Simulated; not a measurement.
# Se4Th4, PBE: a self-consistent calculation at fixed positions

Program: an electronic-structure code (development build), plane waves with its own PAW datasets. The cell is a known structure type with other elements put in, at an estimated volume. It was generated, and needn't be a real material.

## Input

Lengths are in Å, energies in eV and positions fractional. Keys for the starting density, mixing and convergence are left out.

```yaml
crystal:
  lattice:
    - [7.858817, 0.0, 0.0]
    - [0.0, 4.955532, 0.0]
    - [0.0, 0.0, 6.348632]
  atoms:
    - { symbol: Se, position: [0.03, 0.25, 0.63] }
    - { symbol: Se, position: [0.47, 0.75, 0.13] }
    - { symbol: Se, position: [0.53, 0.25, 0.87] }
    - { symbol: Se, position: [0.97, 0.75, 0.37] }
    - { symbol: Th, position: [0.18, 0.25, 0.124] }
    - { symbol: Th, position: [0.32, 0.75, 0.624] }
    - { symbol: Th, position: [0.68, 0.25, 0.376] }
    - { symbol: Th, position: [0.82, 0.75, 0.876] }
kpoints:
  mp_grid: { grid: [3, 4, 3], shift: [0.0, 0.5, 0.5] }
magnetization:
  spin_polarized: false
scf:
  occupations: { method: fermi_dirac }
  lower_state_search: "off"
hamiltonian:
  pseudopotentials: { kind: paw }
  xc: pbe
basis:
  ecutwfc: 420
```

## Result

- Free energy: -74818.3023 eV per cell, -9352.2878 eV per atom (its zero depends on the PAW datasets)
- Energy extrapolated to zero smearing: -74818.1439 eV per cell
- Valence electrons: 112
- k-points at the start of the run: 8
- Spin: not polarised

Electrons near each atom are the smooth valence density's integral over a sphere (radii in Å: Se 1.40, Th 1.40). The spheres may overlap, only waves up to 11 Å⁻¹ are summed, and the values aren't ionic charges.

| Atom | Electrons |
|---|---|
| Se 1 | 14.99 |
| Se 2 | 14.99 |
| Se 3 | 14.99 |
| Se 4 | 14.99 |
| Th 5 | 8.39 |
| Th 6 | 8.39 |
| Th 7 | 8.39 |
| Th 8 | 8.39 |

Long-wave Fourier components of the smooth valence density, as the integral over the cell of the density times exp(-iG·r), in electrons:

| h k l | d, Å | Re | Im |
|---|---|---|---|
| 1 0 1 | 4.939 | -27.5 | 0.00 |
| 1 0 -1 | 4.939 | -27.5 | 0.00 |
| 2 0 0 | 3.929 | 32.0 | 0.00 |
| 0 1 1 | 3.906 | 20.2 | 0.00 |
| 0 1 -1 | 3.906 | -20.2 | 0.00 |
| 1 1 1 | 3.498 | -6.46 | 0.00 |
| 1 1 -1 | 3.498 | -6.46 | 0.00 |
| 1 -1 1 | 3.498 | 6.46 | 0.00 |
| 1 -1 -1 | 3.498 | 6.46 | 0.00 |
| 2 0 1 | 3.341 | 2.77 | 0.00 |
| 2 0 -1 | 3.341 | -2.77 | 0.00 |
| 0 0 2 | 3.174 | -2.55 | 0.00 |
| 2 1 0 | 3.079 | -28.2 | 0.00 |
| 2 -1 0 | 3.079 | 28.2 | 0.00 |

This state isn't known to be the ground state.
